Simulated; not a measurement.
# Mg2O, PBE: a self-consistent calculation at fixed positions

Program: an electronic-structure code (development build), plane waves with its own PAW datasets. The cell is a crystal's, with a point defect. It was generated, and needn't be a real material.

## Input

Lengths are in Å, energies in eV and positions fractional. Keys for the starting density, mixing and convergence are left out.

```yaml
crystal:
  lattice:
    - [1.613831, 2.816753, 0.091431]
    - [-1.664123, 2.84579, 0.08587]
    - [0.008908, 0.163984, 5.16309]
  atoms:
    - { symbol: Mg, position: [0.348031, 0.288643, 0.017719] }
    - { symbol: Mg, position: [0.618136, 0.691192, 0.476699] }
    - { symbol: O, position: [0.381493, 0.330074, 0.403428] }
kpoints:
  mp_grid: { grid: [6, 6, 4], shift: [0.5, 0.5, 0.0] }
magnetization:
  spin_polarized: false
scf:
  occupations: { method: fermi_dirac }
  lower_state_search: "off"
hamiltonian:
  pseudopotentials: { kind: paw }
  xc: pbe
basis:
  ecutwfc: 420
```

## Result

- Free energy: -4416.7798 eV per cell, -1472.2599 eV per atom (its zero depends on the PAW datasets)
- Energy extrapolated to zero smearing: -4416.7736 eV per cell
- Valence electrons: 26
- k-points at the start of the run: 72
- Spin: not polarised

Electrons near each atom are the smooth valence density's integral over a sphere (radii in Å: Mg 1.40, O 0.95). The spheres may overlap, only waves up to 11 Å⁻¹ are summed, and the values aren't ionic charges.

| Atom | Electrons |
|---|---|
| Mg 1 | 9.07 |
| Mg 2 | 10.01 |
| O 3 | 5.80 |

Long-wave Fourier components of the smooth valence density, as its integral over the cell times exp(-iG·r), in electrons:

| h k l | d, Å | Re | Im |
|---|---|---|---|
| 0 0 1 | 5.155 | -4.42 | -5.31 |
| 0 1 0 | 2.858 | -6.32 | -4.09 |
| 1 1 0 | 2.827 | -8.05 | 3.02 |
| 1 0 0 | 2.814 | -12.3 | -3.88 |
| 0 0 2 | 2.578 | 14.3 | 4.41 |
| 1 1 1 | 2.547 | 0.86 | 9.09 |
| 0 1 1 | 2.530 | 0.52 | -7.76 |
| 1 0 1 | 2.507 | 1.96 | -4.57 |
| 0 1 -1 | 2.470 | 4.15 | -10.9 |
| 1 0 -1 | 2.434 | 4.86 | -10.1 |
| 1 1 -1 | 2.415 | -2.91 | 6.27 |
| 1 1 2 | 1.967 | -6.07 | -0.34 |
| 0 1 2 | 1.942 | -4.19 | -2.76 |
| 1 0 2 | 1.935 | -8.27 | -3.98 |

This state isn't known to be the ground state.
